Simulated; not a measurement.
# Y3RuC4, PBE: a self-consistent calculation at fixed positions

Program: an electronic-structure code (development build), plane waves with its own PAW datasets. The cell is a known structure type with other elements put in, then strained and with its atoms displaced. It was generated, and needn't be a real material.

## Input

Lengths are in Å, energies in eV and positions fractional. Keys for the starting density, mixing and convergence are left out.

```yaml
crystal:
  lattice:
    - [-0.046661, 4.893851, 0.002694]
    - [3.632239, -0.034415, 0.019395]
    - [1.756514, 2.426002, -6.660466]
  atoms:
    - { symbol: "Y", position: [0.516721, 0.970788, 0.019152] }
    - { symbol: "Y", position: [0.180501, 0.197059, 0.625705] }
    - { symbol: "Y", position: [0.792722, 0.791773, 0.395617] }
    - { symbol: Ru, position: [0.045747, 0.555287, 0.973511] }
    - { symbol: C, position: [0.510418, 0.416662, 0.261268] }
    - { symbol: C, position: [0.208864, 0.364352, 0.235279] }
    - { symbol: C, position: [0.509219, 0.577238, 0.740294] }
    - { symbol: C, position: [0.828244, 0.681741, 0.71723] }
kpoints:
  mp_grid: { grid: [4, 5, 3], shift: [0.0, 0.5, 0.5] }
magnetization:
  spin_polarized: false
scf:
  occupations: { method: fermi_dirac }
  lower_state_search: "off"
hamiltonian:
  pseudopotentials: { kind: paw }
  xc: pbe
basis:
  ecutwfc: 420
```

## Result

- Free energy: -18429.1748 eV per cell, -2303.6468 eV per atom (its zero depends on the PAW datasets)
- Energy extrapolated to zero smearing: -18429.1065 eV per cell
- Valence electrons: 65
- k-points at the start of the run: 31
- Spin: not polarised

Electrons near each atom are the smooth valence density's integral over a sphere (radii in Å: Y 1.40, Ru 1.40, C 1.06). The spheres may overlap, only waves up to 11 Å⁻¹ are summed, and the values aren't ionic charges.

| Atom | Electrons |
|---|---|
| Y 1 | 9.08 |
| Y 2 | 9.08 |
| Y 3 | 9.06 |
| Ru 4 | 15.05 |
| C 5 | 3.84 |
| C 6 | 3.82 |
| C 7 | 3.84 |
| C 8 | 3.92 |

Long-wave Fourier components of the smooth valence density, as its integral over the cell times exp(-iG·r), in electrons:

| h k l | d, Å | Re | Im |
|---|---|---|---|
| 0 0 1 | 6.671 | 8.66 | 2.13 |
| 1 0 0 | 4.596 | 5.88 | -2.26 |
| 1 0 1 | 4.592 | 5.18 | 0.06 |
| 0 1 0 | 3.514 | -8.25 | 5.39 |
| 0 1 1 | 3.495 | -6.08 | 2.17 |
| 0 0 2 | 3.336 | 7.09 | 0.34 |
| 1 0 -1 | 3.293 | -1.84 | -7.59 |
| 1 0 2 | 3.289 | -1.63 | 2.36 |
| 1 -1 0 | 2.943 | 2.85 | 1.14 |
| 1 1 1 | 2.890 | -0.36 | 4.66 |
| 0 1 -1 | 2.828 | -5.39 | 4.04 |
| 0 1 2 | 2.798 | -6.06 | 1.21 |
| 1 -1 1 | 2.701 | -19.2 | 0.85 |
| 1 -1 -1 | 2.685 | -21.5 | 1.25 |

This state isn't known to be the ground state.
